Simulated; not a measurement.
# ZrB2, r2SCAN: a self-consistent calculation at fixed positions

Program: an electronic-structure code (development build), plane waves with its own PAW datasets. The cell is a known structure type with other elements put in, then strained and with its atoms displaced. It was generated, and needn't be a real material.

## Input

Lengths are in Å, energies in eV and positions fractional. Keys for the starting density, mixing and convergence are left out.

```yaml
crystal:
  lattice:
    - [1.606289, 2.754536, -0.115113]
    - [-1.531198, 2.711182, 0.080722]
    - [-0.208713, -0.021161, 3.30036]
  atoms:
    - { symbol: Zr, position: [0.0355, 0.986424, 0.017265] }
    - { symbol: B, position: [0.343748, 0.358582, 0.503096] }
    - { symbol: B, position: [0.668165, 0.661455, 0.524102] }
kpoints:
  mp_grid: { grid: [7, 7, 6], shift: [0.0, 0.5, 0.5] }
magnetization:
  spin_polarized: false
scf:
  occupations: { method: fermi_dirac }
  lower_state_search: "off"
hamiltonian:
  pseudopotentials: { kind: paw }
  xc: r2scan
basis:
  ecutwfc: 500
```

## Result

- Free energy: -4510.3335 eV per cell, -1503.4445 eV per atom (its zero depends on the PAW datasets)
- Energy extrapolated to zero smearing: -4510.3298 eV per cell
- Valence electrons: 18
- k-points at the start of the run: 147
- Spin: not polarised

Electrons near each atom are the smooth valence density's integral over a sphere (radii in Å: Zr 1.40, B 1.15). The spheres may overlap, only waves up to 11 Å⁻¹ are summed, and the values aren't ionic charges.

| Atom | Electrons |
|---|---|
| Zr 1 | 10.68 |
| B 2 | 3.43 |
| B 3 | 3.42 |

Long-wave Fourier components of the smooth valence density, as its integral over the cell times exp(-iG·r), in electrons:

| h k l | d, Å | Re | Im |
|---|---|---|---|
| 0 0 1 | 3.281 | 3.41 | -0.45 |
| 1 0 0 | 2.739 | 3.86 | -1.14 |
| 1 1 0 | 2.732 | 4.29 | -0.63 |
| 0 1 0 | 2.678 | 3.71 | 0.53 |
| 1 0 -1 | 2.233 | 4.87 | -0.40 |
| 0 1 1 | 2.187 | 4.57 | -0.21 |
| 1 1 -1 | 2.110 | 3.87 | -0.11 |
| 1 1 1 | 2.089 | 3.86 | -0.93 |
| 1 0 1 | 1.993 | 3.38 | -1.03 |
| 0 1 -1 | 1.978 | 3.61 | 0.58 |
| 0 0 2 | 1.640 | 2.14 | -0.44 |
| 2 1 0 | 1.591 | 1.83 | -0.63 |
| 1 -1 0 | 1.559 | 1.70 | -0.46 |
| 1 2 0 | 1.555 | 1.73 | -0.11 |

This state isn't known to be the ground state.
